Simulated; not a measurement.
# CsTa3O10Ca2, RPBE: a self-consistent calculation at fixed positions

Program: an electronic-structure code (development build), plane waves with its own PAW datasets. The cell is strained, with displaced atoms. It was generated, and needn't be a real material.

## Input

Lengths are in Å, energies in eV and positions fractional. Keys for the starting density, mixing and convergence are left out.

```yaml
crystal:
  lattice:
    - [3.8895339, 0.00146759, -0.0003388]
    - [0.00146759, 3.89840326, -0.00367799]
    - [-0.00133681, -0.01451236, 15.39301229]
  atoms:
    - { symbol: Cs, position: [0.50473574, 0.50021927, 0.49878205] }
    - { symbol: Ta, position: [0.9962696, 0.99689904, 0.99362723] }
    - { symbol: Ta, position: [0.02949465, 0.03962304, 0.27737248] }
    - { symbol: Ta, position: [0.98355773, 0.98984103, 0.72198977] }
    - { symbol: O, position: [0.02040634, 0.48235964, 0.25369461] }
    - { symbol: O, position: [0.50526613, 0.0109106, 0.25495792] }
    - { symbol: O, position: [0.01183088, 0.5175402, 0.7422817] }
    - { symbol: O, position: [0.47453746, 0.99744484, 0.74489236] }
    - { symbol: O, position: [0.98488646, 0.0179587, 0.13319239] }
    - { symbol: O, position: [0.00632258, 0.99005563, 0.88146039] }
    - { symbol: O, position: [0.0222424, 0.00486168, 0.38766441] }
    - { symbol: O, position: [0.00056836, 0.9780221, 0.60708723] }
    - { symbol: Ca, position: [0.4728421, 0.49038235, 0.14077317] }
    - { symbol: Ca, position: [0.45733066, 0.51186118, 0.86280651] }
    - { symbol: O, position: [0.97546501, 0.50465783, 0.99696338] }
    - { symbol: O, position: [0.50944121, 0.01439844, 0.99985195] }
kpoints:
  mp_grid: { grid: [5, 5, 2], shift: [0.0, 0.0, 0.0] }
magnetization:
  spin_polarized: false
scf:
  occupations: { method: fermi_dirac }
  lower_state_search: "off"
hamiltonian:
  pseudopotentials: { kind: paw }
  xc: rpbe
basis:
  ecutwfc: 420
```

## Result

- Free energy: -44867.5416 eV per cell, -2804.2214 eV per atom (its zero depends on the PAW datasets)
- Energy extrapolated to zero smearing: -44867.5393 eV per cell
- Valence electrons: 128
- k-points at the start of the run: 26
- Spin: not polarised

Electrons near each atom are the smooth valence density's integral over a sphere (radii in Å: Cs 1.40, Ta 1.40, O 0.95, Ca 1.40). The spheres may overlap, only waves up to 11 Å⁻¹ are summed, and the values aren't ionic charges.

| Atom | Electrons |
|---|---|
| Cs 1 | 6.72 |
| Ta 2 | 12.63 |
| Ta 3 | 12.82 |
| Ta 4 | 12.28 |
| O 5 | 5.90 |
| O 6 | 5.84 |
| O 7 | 5.84 |
| O 8 | 5.82 |
| O 9 | 5.69 |
| O 10 | 5.92 |
| O 11 | 5.86 |
| O 12 | 5.75 |
| Ca 13 | 8.35 |
| Ca 14 | 8.34 |
| O 15 | 5.85 |
| O 16 | 5.86 |

Long-wave Fourier components of the smooth valence density, as its integral over the cell times exp(-iG·r), in electrons:

| h k l | d, Å | Re | Im |
|---|---|---|---|
| 0 0 1 | 15.393 | 22.2 | -0.25 |
| 0 0 2 | 7.697 | -15.3 | 0.94 |
| 0 0 3 | 5.131 | 10.7 | 3.25 |
| 0 1 0 | 3.898 | 27.2 | -1.55 |
| 1 0 0 | 3.889 | 27.5 | -4.39 |
| 0 0 4 | 3.848 | 23.4 | 4.33 |
| 0 1 -1 | 3.781 | 6.50 | -0.48 |
| 0 1 1 | 3.777 | -5.43 | -0.40 |
| 1 0 -1 | 3.771 | 1.66 | -0.16 |
| 1 0 1 | 3.771 | -0.49 | 0.53 |
| 0 1 -2 | 3.480 | -6.31 | 1.03 |
| 0 1 2 | 3.475 | -6.37 | 2.22 |
| 1 0 -2 | 3.472 | -8.95 | 3.33 |
| 1 0 2 | 3.471 | -3.84 | 4.41 |

This state isn't known to be the ground state.
